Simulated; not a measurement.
# AuIr5, PBE: a self-consistent calculation at fixed positions

Program: an electronic-structure code (development build), plane waves with its own PAW datasets. The cell is a known structure type with other elements put in, then strained and with its atoms displaced. It was generated, and needn't be a real material.

## Input

Lengths are in Å, energies in eV and positions fractional. Keys for the starting density, mixing and convergence are left out.

```yaml
crystal:
  lattice:
    - [5.130884, 0.032027, -0.013568]
    - [-2.537706, 4.404686, 0.060089]
    - [-0.010901, 0.049448, 4.173519]
  atoms:
    - { symbol: Au, position: [0.993818, 0.931546, 0.0346] }
    - { symbol: Ir, position: [0.532004, 0.990944, 0.496942] }
    - { symbol: Ir, position: [0.534269, 0.499275, 0.476578] }
    - { symbol: Ir, position: [0.017202, 0.500365, 0.485777] }
    - { symbol: Ir, position: [0.337966, 0.66148, 0.003126] }
    - { symbol: Ir, position: [0.652014, 0.357388, 0.035939] }
kpoints:
  mp_grid: { grid: [4, 4, 4], shift: [0.5, 0.5, 0.5] }
magnetization:
  spin_polarized: false
scf:
  occupations: { method: fermi_dirac }
  lower_state_search: "off"
hamiltonian:
  pseudopotentials: { kind: paw }
  xc: pbe
basis:
  ecutwfc: 420
```

## Result

- Free energy: -72819.6212 eV per cell, -12136.6035 eV per atom (its zero depends on the PAW datasets)
- Energy extrapolated to zero smearing: -72819.4885 eV per cell
- Valence electrons: 104
- k-points at the start of the run: 32
- Spin: not polarised

Electrons near each atom are the smooth valence density's integral over a sphere (radii in Å: Au 1.40, Ir 1.40). The spheres may overlap, only waves up to 11 Å⁻¹ are summed, and the values aren't ionic charges.

| Atom | Electrons |
|---|---|
| Au 1 | 17.83 |
| Ir 2 | 16.40 |
| Ir 3 | 16.79 |
| Ir 4 | 16.43 |
| Ir 5 | 16.34 |
| Ir 6 | 16.62 |

Long-wave Fourier components of the smooth valence density, as its integral over the cell times exp(-iG·r), in electrons:

| h k l | d, Å | Re | Im |
|---|---|---|---|
| 1 0 0 | 4.462 | -12.0 | 4.11 |
| 0 1 0 | 4.420 | -14.4 | 7.87 |
| 1 -1 0 | 4.413 | -8.38 | -4.71 |
| 0 0 1 | 4.173 | 1.34 | -9.49 |
| 0 1 1 | 3.071 | 8.47 | 6.67 |
| 1 0 1 | 3.059 | 12.3 | -3.55 |
| 1 -1 -1 | 3.058 | 16.6 | -4.29 |
| 1 0 -1 | 3.037 | 8.11 | -2.77 |
| 1 -1 1 | 3.007 | 10.2 | -8.16 |
| 0 1 -1 | 2.998 | 9.34 | 3.75 |
| 1 1 0 | 2.569 | 17.1 | 4.43 |
| 2 -1 0 | 2.565 | 17.3 | 0.17 |
| 1 -2 0 | 2.541 | 14.8 | -1.29 |
| 2 0 0 | 2.231 | 22.2 | -6.65 |

This state isn't known to be the ground state.
